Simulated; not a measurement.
# Li2Zn2P2, PBE: a self-consistent calculation at fixed positions

Program: an electronic-structure code (development build), plane waves with its own PAW datasets. The cell is strained, with displaced atoms. It was generated, and needn't be a real material.

## Input

Lengths are in Å, energies in eV and positions fractional. Keys for the starting density, mixing and convergence are left out.

```yaml
crystal:
  lattice:
    - [-3.093692, 5.821232, 2.928342]
    - [3.061807, -0.033927, 2.964312]
    - [2.943438, 2.793268, 0.084443]
  atoms:
    - { symbol: Li, position: [0.344018, 0.173222, 0.740613] }
    - { symbol: Li, position: [0.907281, 0.634858, 0.640147] }
    - { symbol: Zn, position: [0.108371, 0.222165, 0.347363] }
    - { symbol: Zn, position: [0.6579, 0.928841, 0.226501] }
    - { symbol: P, position: [0.966101, 0.960418, 0.028564] }
    - { symbol: P, position: [0.499871, 0.516736, 0.98772] }
kpoints:
  mp_grid: { grid: [3, 5, 6], shift: [0.0, 0.5, 0.5] }
magnetization:
  spin_polarized: false
scf:
  occupations: { method: fermi_dirac }
  lower_state_search: "off"
hamiltonian:
  pseudopotentials: { kind: paw }
  xc: pbe
basis:
  ecutwfc: 420
```

## Result

- Free energy: -8560.5306 eV per cell, -1426.7551 eV per atom (its zero depends on the PAW datasets)
- Energy extrapolated to zero smearing: -8560.5296 eV per cell
- Valence electrons: 40
- k-points at the start of the run: 45
- Spin: not polarised

Electrons near each atom are the smooth valence density's integral over a sphere (radii in Å: Li 1.40, Zn 1.40, P 1.39). The spheres may overlap, only waves up to 11 Å⁻¹ are summed, and the values aren't ionic charges.

| Atom | Electrons |
|---|---|
| Li 1 | 2.84 |
| Li 2 | 3.31 |
| Zn 3 | 11.32 |
| Zn 4 | 11.43 |
| P 5 | 4.90 |
| P 6 | 4.44 |

Long-wave Fourier components of the smooth valence density, as the integral over the cell of the density times exp(-iG·r), in electrons:

| h k l | d, Å | Re | Im |
|---|---|---|---|
| 1 0 0 | 6.834 | 3.08 | 2.45 |
| 0 1 1 | 3.595 | -1.68 | -4.49 |
| 0 1 0 | 3.539 | 9.34 | -4.46 |
| 1 -1 0 | 3.440 | 11.0 | 11.2 |
| 2 0 0 | 3.417 | 2.83 | -12.3 |
| 1 0 1 | 3.394 | -2.05 | 2.94 |
| 1 1 1 | 3.390 | 4.83 | 13.1 |
| 0 0 1 | 3.263 | -0.87 | -12.7 |
| 1 -1 -1 | 3.007 | -15.8 | 3.13 |
| 1 1 0 | 2.911 | -11.4 | -1.64 |
| 2 0 1 | 2.858 | -15.6 | 4.59 |
| 2 -1 0 | 2.753 | 1.00 | -6.32 |
| 2 1 1 | 2.678 | -5.94 | 7.06 |
| 1 0 -1 | 2.636 | -8.19 | 4.46 |

This state isn't known to be the ground state.
